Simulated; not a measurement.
# Se2Ru4, a composed functional: a self-consistent calculation at fixed positions

Program: an electronic-structure code (development build), plane waves with its own PAW datasets. The cell is a known structure type with other elements put in, at an estimated volume. It was generated, and needn't be a real material.

## Input

Lengths are in Å, energies in eV and positions fractional. Keys for the starting density, mixing and convergence are left out.

```yaml
crystal:
  lattice:
    - [0.0, 3.706711, 3.706711]
    - [3.706711, 0.0, 3.706711]
    - [3.706711, 3.706711, 0.0]
  atoms:
    - { symbol: Se, position: [0.0, 0.0, 0.0] }
    - { symbol: Se, position: [0.25, 0.25, 0.25] }
    - { symbol: Ru, position: [0.625, 0.625, 0.625] }
    - { symbol: Ru, position: [0.125, 0.625, 0.625] }
    - { symbol: Ru, position: [0.625, 0.625, 0.125] }
    - { symbol: Ru, position: [0.625, 0.125, 0.625] }
kpoints:
  mp_grid: { grid: [3, 3, 3], shift: [0, 0, 0] }
magnetization:
  spin_polarized: false
scf:
  occupations: { method: fermi_dirac }
hamiltonian:
  pseudopotentials: { kind: paw }
  xc:
    exchange: pbe
    correlation: pbe
    exx: { coeff: 0.236, omega: 0.108 }
basis:
  ecutwfc: 420
```

## Result

The hybrid ran on the mesh above. Its free energy and density were then corrected to a 4×4×4 mesh, by adding the change that a PBE run showed between the two meshes.

- Free energy: -34454.6566 eV per cell, -5742.4428 eV per atom (its zero depends on the PAW datasets)
- Valence electrons: 96
- k-points at the start of the run: 4
- Spin: not polarised

Electrons near each atom are the smooth valence density's integral over a sphere (radii in Å: Se 1.40, Ru 1.40). The spheres may overlap, only waves up to 11 Å⁻¹ are summed, and the values aren't ionic charges.

| Atom | Electrons |
|---|---|
| Se 1 | 14.69 |
| Se 2 | 14.69 |
| Ru 3 | 15.18 |
| Ru 4 | 15.18 |
| Ru 5 | 15.18 |
| Ru 6 | 15.18 |

Long-wave Fourier components of the smooth valence density, as its integral over the cell times exp(-iG·r), in electrons:

| h k l | d, Å | Re | Im |
|---|---|---|---|
| 0 0 1 | 4.280 | -4.47 | 4.47 |
| 0 1 0 | 4.280 | -4.47 | 4.47 |
| 1 0 0 | 4.280 | -4.47 | 4.47 |
| 1 1 1 | 4.280 | -4.47 | -4.47 |
| 0 1 -1 | 2.621 | 19.5 | 0.00 |
| 1 0 -1 | 2.621 | 19.5 | 0.00 |
| 1 1 2 | 2.621 | 19.5 | 0.00 |
| 1 2 1 | 2.621 | 19.5 | 0.00 |
| 1 -1 0 | 2.621 | 19.5 | 0.00 |
| 2 1 1 | 2.621 | 19.5 | 0.00 |
| 0 1 2 | 2.235 | 18.3 | 18.3 |
| 0 2 1 | 2.235 | 18.3 | 18.3 |
| 1 0 2 | 2.235 | 18.3 | 18.3 |
| 1 1 -1 | 2.235 | 18.3 | -18.3 |

This state isn't known to be the ground state.
